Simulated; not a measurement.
# Pt6Eu2P2, PBE: a self-consistent calculation at fixed positions

Program: an electronic-structure code (development build), plane waves with its own PAW datasets. The cell is a crystal's, with a point defect. It was generated, and needn't be a real material.

## Input

Lengths are in Å, energies in eV and positions fractional. Keys for the starting density, mixing and convergence are left out.

```yaml
crystal:
  lattice:
    - [5.806127, -0.043514, -0.009899]
    - [-0.043514, 5.900411, -0.065751]
    - [-0.009342, -0.062046, 5.600442]
  atoms:
    - { symbol: Pt, position: [0.012163, 0.500966, 0.159239] }
    - { symbol: Pt, position: [0.513775, 0.00422, 0.848296] }
    - { symbol: Pt, position: [0.240603, 0.251315, 0.500972] }
    - { symbol: Eu, position: [0.244881, 0.746086, 0.502325] }
    - { symbol: Pt, position: [0.754654, 0.750711, 0.500328] }
    - { symbol: Pt, position: [0.753509, 0.248807, 0.49505] }
    - { symbol: Pt, position: [0.999548, 0.993102, 0.013839] }
    - { symbol: Eu, position: [0.507156, 0.49758, 0.99257] }
    - { symbol: P, position: [0.999472, 0.493139, 0.716164] }
    - { symbol: P, position: [0.517716, 0.997658, 0.270725] }
kpoints:
  mp_grid: { grid: [3, 3, 3], shift: [0.5, 0.0, 0.0] }
magnetization:
  spin_polarized: false
scf:
  occupations: { method: fermi_dirac }
  lower_state_search: "off"
hamiltonian:
  pseudopotentials: { kind: paw }
  xc: pbe
basis:
  ecutwfc: 420
```

## Result

- Free energy: -94174.0573 eV per cell, -9417.4057 eV per atom (its zero depends on the PAW datasets)
- Energy extrapolated to zero smearing: -94173.2272 eV per cell
- Valence electrons: 152
- k-points at the start of the run: 14
- Spin: not polarised

Electrons near each atom are the smooth valence density's integral over a sphere (radii in Å: Pt 1.40, Eu 1.40, P 1.39). The spheres may overlap, only waves up to 11 Å⁻¹ are summed, and the values aren't ionic charges.

| Atom | Electrons |
|---|---|
| Pt 1 | 17.00 |
| Pt 2 | 16.99 |
| Pt 3 | 17.05 |
| Eu 4 | 15.21 |
| Pt 5 | 17.06 |
| Pt 6 | 17.05 |
| Pt 7 | 16.58 |
| Eu 8 | 14.70 |
| P 9 | 5.17 |
| P 10 | 5.01 |

Long-wave Fourier components of the smooth valence density, as its integral over the cell times exp(-iG·r), in electrons:

| h k l | d, Å | Re | Im |
|---|---|---|---|
| 0 1 0 | 5.899 | 1.22 | -1.32 |
| 1 0 0 | 5.806 | 3.78 | 2.63 |
| 0 0 1 | 5.599 | -14.9 | -1.28 |
| 1 -1 0 | 4.169 | -5.83 | 1.83 |
| 1 1 0 | 4.107 | -8.57 | 3.36 |
| 0 1 -1 | 4.107 | 2.54 | -13.4 |
| 1 0 -1 | 4.038 | -0.17 | 17.7 |
| 1 0 1 | 4.023 | -1.95 | -19.2 |
| 0 1 1 | 4.017 | 2.62 | 16.7 |
| 1 -1 1 | 3.365 | 8.80 | -1.00 |
| 1 1 -1 | 3.341 | 11.1 | 1.80 |
| 1 -1 -1 | 3.323 | 8.09 | -1.19 |
| 1 1 1 | 3.284 | 11.0 | 0.79 |
| 0 2 0 | 2.949 | 3.21 | 0.41 |

This state isn't known to be the ground state.
